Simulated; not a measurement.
# Au2Cd4, r2SCAN: a self-consistent calculation at fixed positions

Program: an electronic-structure code (development build), plane waves with its own PAW datasets. The cell is a known structure type with other elements put in, at an estimated volume. It was generated, and needn't be a real material.

## Input

Lengths are in Å, energies in eV and positions fractional. Keys for the starting density, mixing and convergence are left out.

```yaml
crystal:
  lattice:
    - [0.0, 0.0, 5.396777]
    - [3.498268, -3.498268, 2.698388]
    - [3.498268, 3.498268, -2.698388]
  atoms:
    - { symbol: Au, position: [0.25, 0.0, 0.0] }
    - { symbol: Au, position: [0.75, 0.0, 0.0] }
    - { symbol: Cd, position: [0.66, 0.5, 0.82] }
    - { symbol: Cd, position: [0.16, 0.18, 0.5] }
    - { symbol: Cd, position: [0.34, 0.5, 0.18] }
    - { symbol: Cd, position: [0.84, 0.82, 0.5] }
kpoints:
  mp_grid: { grid: [4, 4, 4], shift: [0.0, 0.0, 0.0] }
magnetization:
  spin_polarized: false
scf:
  occupations: { method: fermi_dirac }
  lower_state_search: "off"
hamiltonian:
  pseudopotentials: { kind: paw }
  xc: r2scan
basis:
  ecutwfc: 500
```

## Result

- Free energy: -59400.5947 eV per cell, -9900.0991 eV per atom (its zero depends on the PAW datasets)
- Energy extrapolated to zero smearing: -59400.5610 eV per cell
- Valence electrons: 118
- k-points at the start of the run: 13
- Spin: not polarised

Electrons near each atom are the smooth valence density's integral over a sphere (radii in Å: Au 1.40, Cd 1.40). The spheres may overlap, only waves up to 11 Å⁻¹ are summed, and the values aren't ionic charges.

| Atom | Electrons |
|---|---|
| Au 1 | 17.93 |
| Au 2 | 17.93 |
| Cd 3 | 18.65 |
| Cd 4 | 18.65 |
| Cd 5 | 18.65 |
| Cd 6 | 18.65 |

Long-wave Fourier components of the smooth valence density, as its integral over the cell times exp(-iG·r), in electrons:

| h k l | d, Å | Re | Im |
|---|---|---|---|
| 0 1 0 | 4.947 | 12.0 | 0.00 |
| 0 0 1 | 4.947 | 12.0 | 0.00 |
| 0 1 1 | 3.498 | 1.34 | 0.00 |
| 0 1 -1 | 3.498 | 1.34 | 0.00 |
| 1 0 1 | 2.707 | -38.1 | 0.00 |
| 1 0 -2 | 2.707 | 38.1 | 0.00 |
| 1 -1 0 | 2.707 | 38.1 | 0.00 |
| 1 -1 -1 | 2.707 | -38.1 | 0.00 |
| 1 1 1 | 2.707 | 38.1 | 0.00 |
| 1 1 -2 | 2.707 | -38.1 | 0.00 |
| 1 2 0 | 2.707 | -38.1 | 0.00 |
| 1 2 -1 | 2.707 | 38.1 | 0.00 |
| 2 1 -1 | 2.698 | 28.7 | 0.00 |
| 0 2 0 | 2.474 | 27.4 | 0.00 |

This state isn't known to be the ground state.
